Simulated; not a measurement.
# V, r2SCAN: a self-consistent calculation at fixed positions

Program: an electronic-structure code (development build), plane waves with its own PAW datasets. The system is an isolated atom, molecule or cluster in a periodic box.

## Input

Lengths are in Å, energies in eV and positions fractional. Keys for the starting density, mixing and convergence are left out.

```yaml
crystal:
  lattice:
    - [10.70712, 0.0, 0.0]
    - [0.0, 10.70712, 0.0]
    - [0.0, 0.0, 10.70712]
  atoms:
    - { symbol: V, position: [0.5, 0.5, 0.5], spin: 3.0 }
kpoints:
  mp_grid: { grid: [1, 1, 1], shift: [0.0, 0.0, 0.0] }
magnetization:
  spin_polarized: true
scf:
  occupations: { method: fermi_dirac }
hamiltonian:
  pseudopotentials: { kind: paw }
  xc: r2scan
basis:
  ecutwfc: 500
```

## Result

- Free energy: -2912.4026 eV per cell, -2912.4026 eV per atom (its zero depends on the PAW datasets)
- Energy extrapolated to zero smearing: -2912.3874 eV per cell
- Valence electrons: 13
- k-points at the start of the run: 1 (the crystal's symmetry wasn't imposed)
- Spin: collinear
- Total spin moment of the cell: about 5.0 μB

Electrons near each atom are the smooth valence density's integral over a sphere (radii in Å: V 1.40). The spheres may overlap, only waves up to 11 Å⁻¹ are summed, and the values aren't ionic charges. The spin moments are the program's own, from other spheres that don't overlap.

| Atom | Electrons | Spin moment, μB |
|---|---|---|
| V 1 | 11.70 | 5.00 |

Long-wave Fourier components of the smooth valence density, as its integral over the cell times exp(-iG·r), in electrons:

| h k l | d, Å | Re | Im |
|---|---|---|---|
| 0 0 1 | 10.707 | -12.4 | 0.00 |
| 0 1 0 | 10.707 | -12.4 | 0.00 |
| 1 0 0 | 10.707 | -12.4 | 0.00 |
| 0 1 1 | 7.571 | 11.9 | 0.00 |
| 0 1 -1 | 7.571 | 11.9 | 0.00 |
| 1 0 1 | 7.571 | 11.9 | 0.00 |
| 1 0 -1 | 7.571 | 11.9 | 0.00 |
| 1 1 0 | 7.571 | 12.0 | 0.00 |
| 1 -1 0 | 7.571 | 11.9 | 0.00 |
| 1 1 1 | 6.182 | -11.5 | 0.00 |
| 1 1 -1 | 6.182 | -11.5 | 0.00 |
| 1 -1 1 | 6.182 | -11.4 | 0.00 |
| 1 -1 -1 | 6.182 | -11.4 | 0.00 |
| 0 0 2 | 5.354 | 11.0 | 0.00 |

This state isn't known to be the ground state.
